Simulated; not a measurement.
# ReCd4Sb3, PBE: a self-consistent calculation at fixed positions

Program: an electronic-structure code (development build), plane waves with its own PAW datasets. The cell is a known structure type with other elements put in, then strained and with its atoms displaced. It was generated, and needn't be a real material.

## Input

Lengths are in Å, energies in eV and positions fractional. Keys for the starting density, mixing and convergence are left out.

```yaml
crystal:
  lattice:
    - [4.500725, 0.056553, -0.063028]
    - [0.056553, 4.556487, 0.011604]
    - [-0.151118, 0.027821, 10.526911]
  atoms:
    - { symbol: Re, position: [0.001467, 0.023423, 0.508808] }
    - { symbol: Cd, position: [0.013192, 0.515169, 0.15959] }
    - { symbol: Cd, position: [0.483005, 0.996093, 0.164881] }
    - { symbol: Cd, position: [0.990291, 0.506939, 0.839037] }
    - { symbol: Cd, position: [0.507061, 0.995326, 0.821049] }
    - { symbol: Sb, position: [0.513026, 0.504607, 0.294582] }
    - { symbol: Sb, position: [0.481805, 0.502001, 0.694046] }
    - { symbol: Sb, position: [0.991292, 0.007909, 0.009822] }
kpoints:
  mp_grid: { grid: [4, 4, 2], shift: [0.0, 0.0, 0.0] }
magnetization:
  spin_polarized: false
scf:
  occupations: { method: fermi_dirac }
  lower_state_search: "off"
hamiltonian:
  pseudopotentials: { kind: paw }
  xc: pbe
basis:
  ecutwfc: 420
```

## Result

- Free energy: -63328.8733 eV per cell, -7916.1092 eV per atom (its zero depends on the PAW datasets)
- Energy extrapolated to zero smearing: -63328.6842 eV per cell
- Valence electrons: 140
- k-points at the start of the run: 20
- Spin: not polarised

Electrons near each atom are the smooth valence density's integral over a sphere (radii in Å: Re 1.40, Cd 1.40, Sb 1.40). The spheres may overlap, only waves up to 11 Å⁻¹ are summed, and the values aren't ionic charges.

| Atom | Electrons |
|---|---|
| Re 1 | 12.91 |
| Cd 2 | 18.96 |
| Cd 3 | 18.96 |
| Cd 4 | 18.86 |
| Cd 5 | 18.88 |
| Sb 6 | 13.23 |
| Sb 7 | 13.18 |
| Sb 8 | 13.32 |

Long-wave Fourier components of the smooth valence density, as its integral over the cell times exp(-iG·r), in electrons:

| h k l | d, Å | Re | Im |
|---|---|---|---|
| 0 0 1 | 10.524 | 29.8 | 0.48 |
| 0 0 2 | 5.262 | -29.5 | -6.08 |
| 0 1 0 | 4.555 | -0.37 | 1.43 |
| 1 0 0 | 4.498 | -0.20 | -1.23 |
| 0 1 1 | 4.189 | 6.25 | 3.19 |
| 1 0 -1 | 4.179 | 11.2 | 0.55 |
| 0 1 -1 | 4.172 | 4.56 | 1.76 |
| 1 0 1 | 4.094 | 7.28 | -0.28 |
| 0 0 3 | 3.508 | -41.7 | -2.81 |
| 1 0 -2 | 3.468 | 43.5 | 0.95 |
| 0 1 2 | 3.454 | 31.5 | -5.99 |
| 0 1 -2 | 3.434 | 30.6 | -0.98 |
| 1 0 2 | 3.372 | 33.0 | 1.21 |
| 1 1 0 | 3.242 | -19.2 | -0.79 |

This state isn't known to be the ground state.
